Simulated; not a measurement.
# Cu5Sr, PBE: a self-consistent calculation at fixed positions

Program: an electronic-structure code (development build), plane waves with its own PAW datasets. The cell is strained, with displaced atoms. It was generated, and needn't be a real material.

## Input

Lengths are in Å, energies in eV and positions fractional. Keys for the starting density, mixing and convergence are left out.

```yaml
crystal:
  lattice:
    - [5.157949, 0.005543, -0.039022]
    - [-2.574174, 4.467096, 0.031166]
    - [-0.030099, 0.010381, 4.026892]
  atoms:
    - { symbol: Cu, position: [0.334076, 0.673706, 0.007253] }
    - { symbol: Cu, position: [0.665572, 0.333715, 0.00362] }
    - { symbol: Sr, position: [0.984742, 0.000716, 0.987616] }
    - { symbol: Cu, position: [0.508633, 0.013902, 0.517537] }
    - { symbol: Cu, position: [0.484108, 0.495055, 0.516] }
    - { symbol: Cu, position: [0.993484, 0.491895, 0.521108] }
kpoints:
  mp_grid: { grid: [4, 4, 5], shift: [0.0, 0.5, 0.5] }
magnetization:
  spin_polarized: false
scf:
  occupations: { method: fermi_dirac, width: 0.0154 }
  lower_state_search: "off"
hamiltonian:
  pseudopotentials: { kind: paw }
  xc: pbe
basis:
  ecutwfc: 420
```

## Result

- Free energy: -36670.4606 eV per cell, -6111.7434 eV per atom (its zero depends on the PAW datasets)
- Energy extrapolated to zero smearing: -36670.4605 eV per cell
- Valence electrons: 105
- k-points at the start of the run: 40
- Spin: not polarised

Electrons near each atom are the smooth valence density's integral over a sphere (radii in Å: Cu 1.40, Sr 1.40). The spheres may overlap, only waves up to 11 Å⁻¹ are summed, and the values aren't ionic charges.

| Atom | Electrons |
|---|---|
| Cu 1 | 18.66 |
| Cu 2 | 18.67 |
| Sr 3 | 8.18 |
| Cu 4 | 18.72 |
| Cu 5 | 18.70 |
| Cu 6 | 18.70 |

Long-wave Fourier components of the smooth valence density, as the integral over the cell of the density times exp(-iG·r), in electrons:

| h k l | d, Å | Re | Im |
|---|---|---|---|
| 1 0 0 | 4.472 | -26.8 | 0.55 |
| 0 1 0 | 4.470 | -26.1 | -2.49 |
| 1 -1 0 | 4.463 | -27.2 | 1.03 |
| 0 0 1 | 4.027 | -9.70 | 4.95 |
| 1 -1 -1 | 3.013 | 3.98 | 0.63 |
| 1 0 -1 | 3.008 | 4.73 | 0.78 |
| 0 1 1 | 2.999 | 5.69 | 1.79 |
| 0 1 -1 | 2.984 | 4.49 | 3.71 |
| 1 0 1 | 2.977 | 3.99 | 0.22 |
| 1 -1 1 | 2.967 | 4.25 | -1.78 |
| 1 1 0 | 2.583 | 17.3 | 2.17 |
| 2 -1 0 | 2.579 | 17.3 | -1.56 |
| 1 -2 0 | 2.578 | 17.2 | -1.28 |
| 2 0 0 | 2.236 | 27.4 | 2.65 |

This state isn't known to be the ground state.
